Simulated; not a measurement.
# BaOI, a composed functional: a self-consistent calculation at fixed positions

Program: an electronic-structure code (development build), plane waves with its own PAW datasets. The system is an isolated atom, molecule or cluster in a periodic box.

## Input

Lengths are in Å, energies in eV and positions fractional. Keys for the starting density, mixing and convergence are left out.

```yaml
crystal:
  lattice:
    - [17.650071, 0.0, 0.0]
    - [0.0, 17.650071, 0.0]
    - [0.0, 0.0, 17.650071]
  atoms:
    - { symbol: Ba, position: [0.5, 0.5, 0.5] }
    - { symbol: O, position: [0.621812414, 0.5, 0.58450499] }
    - { symbol: I, position: [0.332920141, 0.5, 0.615908397] }
kpoints:
  mp_grid: { grid: [1, 1, 1], shift: [0.0, 0.0, 0.0] }
magnetization:
  spin_polarized: true
scf:
  occupations: { method: fermi_dirac }
hamiltonian:
  pseudopotentials: { kind: paw }
  xc: { exchange: { slater: 0.82, rpw86: 0.18 }, correlation: pbe }
basis:
  ecutwfc: 420
```

## Result

- Free energy: -13659.7904 eV per cell, -4553.2635 eV per atom (its zero depends on the PAW datasets)
- Energy extrapolated to zero smearing: -13659.7086 eV per cell
- Valence electrons: 33
- k-points at the start of the run: 1
- Spin: collinear
- Total spin moment of the cell: about 0.9 μB

Electrons near each atom are the smooth valence density's integral over a sphere (radii in Å: Ba 1.40, O 0.95, I 1.40). The spheres may overlap, only waves up to 11 Å⁻¹ are summed, and the values aren't ionic charges. The spin moments are the program's own, from other spheres that don't overlap.

| Atom | Electrons | Spin moment, μB |
|---|---|---|
| Ba 1 | 7.30 | -0.01 |
| O 2 | 5.26 | 0.90 |
| I 3 | 15.04 | 0.02 |

Long-wave Fourier components of the smooth valence density, as its integral over the cell times exp(-iG·r), in electrons:

| h k l | d, Å | Re | Im |
|---|---|---|---|
| 0 0 1 | 17.650 | -27.1 | 14.8 |
| 0 1 0 | 17.650 | -32.3 | 0.00 |
| 1 0 0 | 17.650 | -21.9 | -10.4 |
| 0 1 1 | 12.480 | 26.5 | -14.5 |
| 0 1 -1 | 12.480 | 26.5 | 14.5 |
| 1 0 1 | 12.480 | 26.1 | -0.86 |
| 1 0 -1 | 12.480 | 11.2 | 15.1 |
| 1 1 0 | 12.480 | 21.4 | 10.2 |
| 1 -1 0 | 12.480 | 21.4 | 10.2 |
| 1 1 1 | 10.190 | -25.5 | 0.88 |
| 1 1 -1 | 10.190 | -11.0 | -14.8 |
| 1 -1 1 | 10.190 | -25.5 | 0.88 |
| 1 -1 -1 | 10.190 | -11.0 | -14.8 |
| 0 0 2 | 8.825 | 12.9 | -21.7 |

This state isn't known to be the ground state.
